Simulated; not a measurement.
# CrCaF6, r2SCAN +U: a self-consistent calculation at fixed positions

Program: an electronic-structure code (development build), plane waves with its own PAW datasets. The cell is strained, with displaced atoms. It was generated, and needn't be a real material.

## Input

Lengths are in Å, energies in eV and positions fractional. Keys for the starting density, mixing and convergence are left out.

```yaml
crystal:
  lattice:
    - [2.704239, 4.678439, 0.002373]
    - [-2.713595, 4.683841, 0.007592]
    - [-0.001496, -3.115673, 4.782487]
  atoms:
    - { symbol: Cr, position: [0.005689, 0.993477, 0.957577] }
    - { symbol: Ca, position: [0.485607, 0.538769, 0.48262] }
    - { symbol: F, position: [0.211467, 0.59647, 0.753477] }
    - { symbol: F, position: [0.942067, 0.21939, 0.799276] }
    - { symbol: F, position: [0.627412, 0.955482, 0.786934] }
    - { symbol: F, position: [0.782292, 0.349954, 0.205487] }
    - { symbol: F, position: [0.115966, 0.7985, 0.273284] }
    - { symbol: F, position: [0.377069, 0.095267, 0.265221] }
kpoints:
  mp_grid: { grid: [4, 4, 4], shift: [0.5, 0.0, 0.0] }
magnetization:
  spin_polarized: true
scf:
  occupations: { method: cold, width: 0.0109 }
hamiltonian:
  pseudopotentials: { kind: paw }
  xc: r2scan
  hubbard:
    projectors: all-electron-ortho-atomic
    sites: [{ species: Cr, l: d, u_eff: 1.59 }]
total_charge: -1
basis:
  ecutwfc: 500
```

## Result

- Free energy: -10067.2356 eV per cell, -1258.4044 eV per atom (its zero depends on the PAW datasets)
- Energy extrapolated to zero smearing: -10067.2356 eV per cell
- Valence electrons: 67
- k-points at the start of the run: 32
- Spin: collinear
- Total spin moment of the cell: about 3.0 μB

Electrons near each atom are the smooth valence density's integral over a sphere (radii in Å: Cr 1.40, Ca 1.40, F 0.96). The spheres may overlap, only waves up to 11 Å⁻¹ are summed, and the values aren't ionic charges. The spin moments are the program's own, from other spheres that don't overlap.

| Atom | Electrons | Spin moment, μB |
|---|---|---|
| Cr 1 | 14.56 | 2.14 |
| Ca 2 | 8.63 | 0.00 |
| F 3 | 6.75 | 0.02 |
| F 4 | 6.87 | 0.06 |
| F 5 | 6.78 | 0.02 |
| F 6 | 6.76 | 0.00 |
| F 7 | 6.78 | 0.00 |
| F 8 | 6.74 | 0.00 |

Eigenvalues of the Hubbard occupation matrices (spin up; spin down):

- Cr 1 3d: 0.24 0.25 0.97 0.97 0.97; 0.08 0.10 0.10 0.19 0.20

Long-wave Fourier components of the smooth valence density, as its integral over the cell times exp(-iG·r), in electrons:

| h k l | d, Å | Re | Im |
|---|---|---|---|
| 0 0 1 | 4.786 | 7.36 | 1.88 |
| 0 1 0 | 4.465 | 9.66 | -1.36 |
| 1 0 0 | 4.453 | 8.41 | -2.89 |
| 1 1 -1 | 4.448 | 10.9 | -0.22 |
| 1 1 0 | 3.925 | 20.6 | 0.21 |
| 1 0 -1 | 3.925 | 20.6 | -0.40 |
| 0 1 -1 | 3.923 | 18.2 | -6.37 |
| 0 1 1 | 2.855 | 12.1 | -2.27 |
| 1 0 1 | 2.849 | 12.1 | 8.10 |
| 1 1 -2 | 2.845 | 11.9 | -6.61 |
| 1 -1 0 | 2.709 | -1.72 | 2.19 |
| 1 2 -1 | 2.707 | -2.03 | -4.41 |
| 2 1 -1 | 2.702 | 0.85 | -3.03 |
| 1 1 1 | 2.450 | -1.18 | -1.91 |

This state isn't known to be the ground state.
